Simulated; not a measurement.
# RbF3Fe, HSE06: a self-consistent calculation at fixed positions

Program: an electronic-structure code (development build), plane waves with its own PAW datasets. The cell is a known structure type with other elements put in, at an estimated volume. It was generated, and needn't be a real material.

## Input

Lengths are in Å, energies in eV and positions fractional. Keys for the starting density, mixing and convergence are left out.

```yaml
crystal:
  lattice:
    - [4.157767, 0.0, 0.0]
    - [0.0, 4.157767, 0.0]
    - [0.0, 0.0, 4.157767]
  atoms:
    - { symbol: Rb, position: [0.0, 0.0, 0.0], spin: 0.0 }
    - { symbol: F, position: [0.5, 0.5, 0.0], spin: 0.0 }
    - { symbol: F, position: [0.0, 0.5, 0.5], spin: 0.0 }
    - { symbol: F, position: [0.5, 0.0, 0.5], spin: 0.0 }
    - { symbol: Fe, position: [0.5, 0.5, 0.5], spin: 4.0 }
kpoints:
  mp_grid: { grid: [4, 4, 4], shift: [0, 0, 0] }
magnetization:
  spin_polarized: true
scf:
  occupations: { method: fermi_dirac }
hamiltonian:
  pseudopotentials: { kind: paw }
  xc: hse06
basis:
  ecutwfc: 420
```

## Result

- Free energy: -10178.2160 eV per cell, -2035.6432 eV per atom (its zero depends on the PAW datasets)
- Energy extrapolated to zero smearing: -10178.2160 eV per cell
- Valence electrons: 46
- k-points at the start of the run: 10
- Spin: collinear
- Total spin moment of the cell: about 4.0 μB

Electrons near each atom are the smooth valence density's integral over a sphere (radii in Å: Rb 1.40, F 0.96, Fe 1.40). The spheres may overlap, only waves up to 11 Å⁻¹ are summed, and the values aren't ionic charges. The spin moments are the program's own, from other spheres that don't overlap.

| Atom | Electrons | Spin moment, μB |
|---|---|---|
| Rb 1 | 7.49 | 0.00 |
| F 2 | 6.77 | 0.06 |
| F 3 | 6.76 | 0.05 |
| F 4 | 6.77 | 0.06 |
| Fe 5 | 15.29 | 3.52 |

Long-wave Fourier components of the smooth valence density, as its integral over the cell times exp(-iG·r), in electrons:

| h k l | d, Å | Re | Im |
|---|---|---|---|
| 0 0 1 | 4.158 | -13.5 | 0.00 |
| 0 1 0 | 4.158 | -13.5 | 0.00 |
| 1 0 0 | 4.158 | -13.4 | 0.00 |
| 0 1 1 | 2.940 | 9.87 | 0.00 |
| 0 1 -1 | 2.940 | 9.68 | 0.00 |
| 1 0 1 | 2.940 | 9.74 | 0.00 |
| 1 0 -1 | 2.940 | 9.74 | 0.00 |
| 1 1 0 | 2.940 | 9.74 | 0.00 |
| 1 -1 0 | 2.940 | 9.74 | 0.00 |
| 1 1 1 | 2.401 | 7.31 | 0.00 |
| 1 1 -1 | 2.401 | 7.44 | 0.00 |
| 1 -1 1 | 2.401 | 7.44 | 0.00 |
| 1 -1 -1 | 2.401 | 7.31 | 0.00 |
| 0 0 2 | 2.079 | 23.5 | 0.00 |

This state isn't known to be the ground state. A hybrid can settle in a wrong state on a partly filled d or f shell, so these values are doubtful.
